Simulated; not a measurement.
# Cs2NaMoO6, PBE: a self-consistent calculation at fixed positions

Program: an electronic-structure code (development build), plane waves with its own PAW datasets. The cell is a known structure type with other elements put in, at an estimated volume. It was generated, and needn't be a real material.

## Input

Lengths are in Å, energies in eV and positions fractional. Keys for the starting density, mixing and convergence are left out.

```yaml
crystal:
  lattice:
    - [0.0, 4.362386, 4.362386]
    - [4.362386, 0.0, 4.362386]
    - [4.362386, 4.362386, 0.0]
  atoms:
    - { symbol: Cs, position: [0.25, 0.25, 0.25] }
    - { symbol: Cs, position: [0.75, 0.75, 0.75] }
    - { symbol: Na, position: [0.0, 0.0, 0.0] }
    - { symbol: Mo, position: [0.5, 0.5, 0.5] }
    - { symbol: O, position: [0.72814, 0.27186, 0.27186] }
    - { symbol: O, position: [0.27186, 0.72814, 0.27186] }
    - { symbol: O, position: [0.27186, 0.72814, 0.72814] }
    - { symbol: O, position: [0.72814, 0.27186, 0.72814] }
    - { symbol: O, position: [0.27186, 0.27186, 0.72814] }
    - { symbol: O, position: [0.72814, 0.72814, 0.27186] }
kpoints:
  mp_grid: { grid: [4, 4, 4], shift: [0.0, 0.0, 0.0] }
magnetization:
  spin_polarized: false
scf:
  occupations: { method: fermi_dirac, width: 0.0471 }
  lower_state_search: "off"
hamiltonian:
  pseudopotentials: { kind: paw }
  xc: pbe
basis:
  ecutwfc: 420
```

## Result

- Free energy: -21186.0989 eV per cell, -2118.6099 eV per atom (its zero depends on the PAW datasets)
- Energy extrapolated to zero smearing: -21186.0273 eV per cell
- Valence electrons: 77
- k-points at the start of the run: 8
- Spin: not polarised

Electrons near each atom are the smooth valence density's integral over a sphere (radii in Å: Cs 1.40, Na 1.40, Mo 1.40, O 0.95). The spheres may overlap, only waves up to 11 Å⁻¹ are summed, and the values aren't ionic charges.

| Atom | Electrons |
|---|---|
| Cs 1 | 6.72 |
| Cs 2 | 6.72 |
| Na 3 | 8.42 |
| Mo 4 | 13.14 |
| O 5 | 5.50 |
| O 6 | 5.50 |
| O 7 | 5.50 |
| O 8 | 5.50 |
| O 9 | 5.50 |
| O 10 | 5.50 |

Long-wave Fourier components of the smooth valence density, as its integral over the cell times exp(-iG·r), in electrons:

| h k l | d, Å | Re | Im |
|---|---|---|---|
| 0 0 1 | 5.037 | -7.37 | 0.00 |
| 0 1 0 | 5.037 | -7.37 | 0.00 |
| 1 0 0 | 5.037 | -7.37 | 0.00 |
| 1 1 1 | 5.037 | -7.37 | 0.00 |
| 0 1 1 | 4.362 | 18.1 | 0.00 |
| 1 0 1 | 4.362 | 18.1 | 0.00 |
| 1 1 0 | 4.362 | 18.1 | 0.00 |
| 0 1 -1 | 3.085 | 12.4 | 0.00 |
| 1 0 -1 | 3.085 | 12.4 | 0.00 |
| 1 1 2 | 3.085 | 12.4 | 0.00 |
| 1 2 1 | 3.085 | 12.4 | 0.00 |
| 1 -1 0 | 3.085 | 12.4 | 0.00 |
| 2 1 1 | 3.085 | 12.4 | 0.00 |
| 0 1 2 | 2.631 | 0.86 | 0.00 |

This state isn't known to be the ground state.
